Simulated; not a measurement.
# SmPd3, PBE +U: a self-consistent calculation at fixed positions

Program: an electronic-structure code (development build), plane waves with its own PAW datasets. The cell matches entry 1538047 of the Crystallography Open Database, at 1.040 times its volume per atom.

## Input

Lengths are in Å, energies in eV and positions fractional. Keys for the starting density, mixing and convergence are left out.

```yaml
crystal:
  lattice:
    - [4.15999431, 0.0, 0.0]
    - [0.0, 4.15999431, 0.0]
    - [0.0, 0.0, 4.15999431]
  atoms:
    - { symbol: Sm, position: [0.0, 0.0, 0.0], spin: 5.0 }
    - { symbol: Pd, position: [0.0, 0.5, 0.5], spin: 1.0 }
    - { symbol: Pd, position: [0.5, 0.0, 0.5], spin: 1.0 }
    - { symbol: Pd, position: [0.5, 0.5, 0.0], spin: 1.0 }
kpoints:
  mp_grid: { grid: [4, 4, 4], shift: [0.0, 0.0, 0.0] }
magnetization:
  spin_polarized: true
scf:
  occupations: { method: fermi_dirac }
hamiltonian:
  pseudopotentials: { kind: paw }
  xc: pbe
  hubbard:
    projectors: all-electron-ortho-atomic
    sites:
      - { species: Pd, l: d, u_eff: 2.75 }
      - { species: Sm, l: f, u_eff: 5.9 }
basis:
  ecutwfc: 420
```

## Result

- Free energy: -29162.6899 eV per cell, -7290.6725 eV per atom (its zero depends on the PAW datasets)
- Energy extrapolated to zero smearing: -29162.6679 eV per cell
- Valence electrons: 70
- k-points at the start of the run: 36 (the crystal's symmetry wasn't imposed)
- Spin: collinear
- Total spin moment of the cell: about 5.1 μB

Electrons near each atom are the smooth valence density's integral over a sphere (radii in Å: Sm 1.40, Pd 1.40). The spheres may overlap, only waves up to 11 Å⁻¹ are summed, and the values aren't ionic charges. The spin moments are the program's own, from other spheres that don't overlap.

| Atom | Electrons | Spin moment, μB |
|---|---|---|
| Sm 1 | 13.71 | 5.11 |
| Pd 2 | 17.35 | -0.03 |
| Pd 3 | 17.35 | -0.03 |
| Pd 4 | 17.35 | -0.03 |

Long-wave Fourier components of the smooth valence density, as its integral over the cell times exp(-iG·r), in electrons:

| h k l | d, Å | Re | Im |
|---|---|---|---|
| 0 0 1 | 4.160 | -3.20 | 0.00 |
| 0 1 0 | 4.160 | -3.20 | 0.00 |
| 1 0 0 | 4.160 | -3.20 | 0.00 |
| 0 1 1 | 2.942 | -3.09 | 0.00 |
| 0 1 -1 | 2.942 | -3.09 | 0.00 |
| 1 0 1 | 2.942 | -3.09 | 0.00 |
| 1 0 -1 | 2.942 | -3.09 | 0.00 |
| 1 1 0 | 2.942 | -3.09 | 0.00 |
| 1 -1 0 | 2.942 | -3.09 | 0.00 |
| 1 1 1 | 2.402 | 35.0 | 0.00 |
| 1 1 -1 | 2.402 | 34.9 | 0.00 |
| 1 -1 1 | 2.402 | 35.0 | 0.00 |
| 1 -1 -1 | 2.402 | 35.0 | 0.00 |
| 0 0 2 | 2.080 | 29.0 | 0.00 |

This state isn't known to be the ground state. An open f shell has many self-consistent states, and a run often ends in a higher one.
